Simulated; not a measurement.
# Er2P2O8, revPBE: a self-consistent calculation at fixed positions

Program: an electronic-structure code (development build), plane waves with its own PAW datasets. The cell is strained, with displaced atoms. It was generated, and needn't be a real material.

## Input

Lengths are in Å, energies in eV and positions fractional. Keys for the starting density, mixing and convergence are left out.

```yaml
crystal:
  lattice:
    - [-3.412274, 3.440668, 2.985703]
    - [3.415012, -3.434063, 2.981286]
    - [3.431916, 3.453706, -2.978158]
  atoms:
    - { symbol: Er, position: [0.892098, 0.123721, 0.747196] }
    - { symbol: Er, position: [0.136128, 0.870619, 0.244838] }
    - { symbol: P, position: [0.625851, 0.366555, 0.227318] }
    - { symbol: P, position: [0.380935, 0.618315, 0.745262] }
    - { symbol: O, position: [0.274962, 0.220685, 0.08048] }
    - { symbol: O, position: [0.21728, 0.648972, 0.937183] }
    - { symbol: O, position: [0.621199, 0.191499, 0.409055] }
    - { symbol: O, position: [0.214523, 0.299864, 0.581074] }
    - { symbol: O, position: [0.705334, 0.784963, 0.921281] }
    - { symbol: O, position: [0.790296, 0.70913, 0.428171] }
    - { symbol: O, position: [0.384169, 0.803554, 0.579239] }
    - { symbol: O, position: [0.794043, 0.365865, 0.079497] }
kpoints:
  mp_grid: { grid: [4, 4, 4], shift: [0.0, 0.0, 0.5] }
magnetization:
  spin_polarized: false
scf:
  occupations: { method: gaussian, width: 0.0825 }
  lower_state_search: "off"
hamiltonian:
  pseudopotentials: { kind: paw }
  xc: revpbe
basis:
  ecutwfc: 420
```

## Result

- Free energy: -30265.0383 eV per cell, -2522.0865 eV per atom (its zero depends on the PAW datasets)
- Energy extrapolated to zero smearing: -30264.9155 eV per cell
- Valence electrons: 102
- k-points at the start of the run: 32
- Spin: not polarised

Electrons near each atom are the smooth valence density's integral over a sphere (radii in Å: Er 1.40, P 1.39, O 0.95). The spheres may overlap, only waves up to 11 Å⁻¹ are summed, and the values aren't ionic charges.

| Atom | Electrons |
|---|---|
| Er 1 | 20.09 |
| Er 2 | 20.10 |
| P 3 | 9.39 |
| P 4 | 9.87 |
| O 5 | 5.87 |
| O 6 | 5.86 |
| O 7 | 5.86 |
| O 8 | 6.04 |
| O 9 | 5.98 |
| O 10 | 5.88 |
| O 11 | 5.88 |
| O 12 | 6.04 |

Long-wave Fourier components of the smooth valence density, as its integral over the cell times exp(-iG·r), in electrons:

| h k l | d, Å | Re | Im |
|---|---|---|---|
| 0 0 1 | 4.872 | 0.92 | -0.60 |
| 1 -1 0 | 4.844 | 0.18 | 1.11 |
| 1 0 0 | 4.517 | 16.1 | -2.29 |
| 0 1 -1 | 4.507 | -16.9 | -0.08 |
| 0 1 0 | 4.500 | 16.8 | 0.76 |
| 1 0 -1 | 4.496 | 17.2 | -2.50 |
| 1 -1 1 | 3.447 | -43.6 | 3.53 |
| 1 -1 -1 | 3.423 | 42.8 | -5.14 |
| 1 1 -1 | 2.983 | 0.51 | -0.43 |
| 1 0 1 | 2.744 | -6.99 | 0.62 |
| 0 1 -2 | 2.739 | -8.01 | 0.89 |
| 0 1 1 | 2.734 | 6.99 | 0.72 |
| 2 -1 0 | 2.733 | -6.01 | 2.23 |
| 1 0 -2 | 2.730 | -6.87 | 2.59 |

This state isn't known to be the ground state.
